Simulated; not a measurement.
# Np2Se2O2, PBE: a self-consistent calculation at fixed positions

Program: an electronic-structure code (development build), plane waves with its own PAW datasets. The cell is a known structure type with other elements put in, at an estimated volume. It was generated, and needn't be a real material.

## Input

Lengths are in Å, energies in eV and positions fractional. Keys for the starting density, mixing and convergence are left out.

```yaml
crystal:
  lattice:
    - [3.913067, 0.0, 0.0]
    - [0.0, 3.913067, 0.0]
    - [0.0, 0.0, 6.831122]
  atoms:
    - { symbol: Np, position: [0.25, 0.25, 0.20055] }
    - { symbol: Np, position: [0.75, 0.75, 0.79945] }
    - { symbol: Se, position: [0.25, 0.25, 0.635] }
    - { symbol: Se, position: [0.75, 0.75, 0.365] }
    - { symbol: O, position: [0.75, 0.25, 0.0] }
    - { symbol: O, position: [0.25, 0.75, 0.0] }
kpoints:
  mp_grid: { grid: [5, 5, 3], shift: [0.0, 0.0, 0.0] }
magnetization:
  spin_polarized: false
scf:
  occupations: { method: gaussian, width: 0.0166 }
  lower_state_search: "off"
hamiltonian:
  pseudopotentials: { kind: paw }
  xc: pbe
basis:
  ecutwfc: 420
```

## Result

- Free energy: -41207.9740 eV per cell, -6867.9957 eV per atom (its zero depends on the PAW datasets)
- Energy extrapolated to zero smearing: -41207.9710 eV per cell
- Valence electrons: 74
- k-points at the start of the run: 12
- Spin: not polarised

Electrons near each atom are the smooth valence density's integral over a sphere (radii in Å: Np 1.40, Se 1.40, O 0.95). The spheres may overlap, only waves up to 11 Å⁻¹ are summed, and the values aren't ionic charges.

| Atom | Electrons |
|---|---|
| Np 1 | 12.02 |
| Np 2 | 12.02 |
| Se 3 | 15.13 |
| Se 4 | 15.13 |
| O 5 | 5.67 |
| O 6 | 5.67 |

Long-wave Fourier components of the smooth valence density, as the integral over the cell of the density times exp(-iG·r), in electrons:

| h k l | d, Å | Re | Im |
|---|---|---|---|
| 0 0 1 | 6.831 | -0.53 | 0.00 |
| 0 0 2 | 3.416 | -5.92 | 0.00 |
| 0 1 1 | 3.395 | 3.15 | 0.00 |
| 0 1 -1 | 3.395 | -3.15 | 0.00 |
| 1 0 1 | 3.395 | 3.15 | 0.00 |
| 1 0 -1 | 3.395 | -3.15 | 0.00 |
| 1 1 0 | 2.767 | -23.6 | 0.00 |
| 1 -1 0 | 2.767 | 23.6 | 0.00 |
| 0 1 2 | 2.573 | -25.3 | 0.00 |
| 0 1 -2 | 2.573 | 25.3 | 0.00 |
| 1 0 2 | 2.573 | -25.3 | 0.00 |
| 1 0 -2 | 2.573 | 25.3 | 0.00 |
| 1 1 1 | 2.565 | 17.8 | 0.00 |
| 1 1 -1 | 2.565 | 17.8 | 0.00 |

This state isn't known to be the ground state.
